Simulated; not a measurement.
# F3KCo, a composed functional: a self-consistent calculation at fixed positions

Program: an electronic-structure code (development build), plane waves with its own PAW datasets. The cell is a known structure type with other elements put in, at an estimated volume. It was generated, and needn't be a real material.

## Input

Lengths are in Å, energies in eV and positions fractional. Keys for the starting density, mixing and convergence are left out.

```yaml
crystal:
  lattice:
    - [4.195601, 0.0, 0.0]
    - [0.0, 4.195601, 0.0]
    - [0.0, 0.0, 4.195601]
  atoms:
    - { symbol: F, position: [0.5, 0.0, 0.0] }
    - { symbol: F, position: [0.0, 0.5, 0.0] }
    - { symbol: F, position: [0.0, 0.0, 0.5] }
    - { symbol: K, position: [0.5, 0.5, 0.5] }
    - { symbol: Co, position: [0.0, 0.0, 0.0], spin: 3.0 }
kpoints:
  mp_grid: { grid: [4, 4, 4], shift: [0, 0, 0] }
magnetization:
  spin_polarized: true
scf:
  occupations: { method: fermi_dirac }
hamiltonian:
  pseudopotentials: { kind: paw }
  xc:
    exchange: pbe
    correlation: pbe
    exx: { coeff: 0.216, omega: 0.112 }
basis:
  ecutwfc: 420
```

## Result

- Free energy: -9092.0262 eV per cell, -1818.4052 eV per atom (its zero depends on the PAW datasets)
- Energy extrapolated to zero smearing: -9092.0262 eV per cell
- Valence electrons: 47
- k-points at the start of the run: 10
- Spin: collinear
- Total spin moment of the cell: about 3.0 μB

Electrons near each atom are the smooth valence density's integral over a sphere (radii in Å: F 0.96, K 1.40, Co 1.39). The spheres may overlap, only waves up to 11 Å⁻¹ are summed, and the values aren't ionic charges. The spin moments are the program's own, from other spheres that don't overlap.

| Atom | Electrons | Spin moment, μB |
|---|---|---|
| F 1 | 6.74 | 0.05 |
| F 2 | 6.74 | 0.05 |
| F 3 | 6.74 | 0.05 |
| K 4 | 7.75 | 0.00 |
| Co 5 | 16.09 | 2.69 |

Long-wave Fourier components of the smooth valence density, as its integral over the cell times exp(-iG·r), in electrons:

| h k l | d, Å | Re | Im |
|---|---|---|---|
| 0 0 1 | 4.196 | 13.9 | 0.00 |
| 0 1 0 | 4.196 | 13.9 | 0.00 |
| 1 0 0 | 4.196 | 13.9 | 0.00 |
| 0 1 1 | 2.967 | 11.8 | 0.00 |
| 0 1 -1 | 2.967 | 11.8 | 0.00 |
| 1 0 1 | 2.967 | 11.8 | 0.00 |
| 1 0 -1 | 2.967 | 11.8 | 0.00 |
| 1 1 0 | 2.967 | 11.8 | 0.00 |
| 1 -1 0 | 2.967 | 11.8 | 0.00 |
| 1 1 1 | 2.422 | -7.38 | 0.00 |
| 1 1 -1 | 2.422 | -7.38 | 0.00 |
| 1 -1 1 | 2.422 | -7.38 | 0.00 |
| 1 -1 -1 | 2.422 | -7.35 | 0.00 |
| 0 0 2 | 2.098 | 25.8 | 0.00 |

This state isn't known to be the ground state.
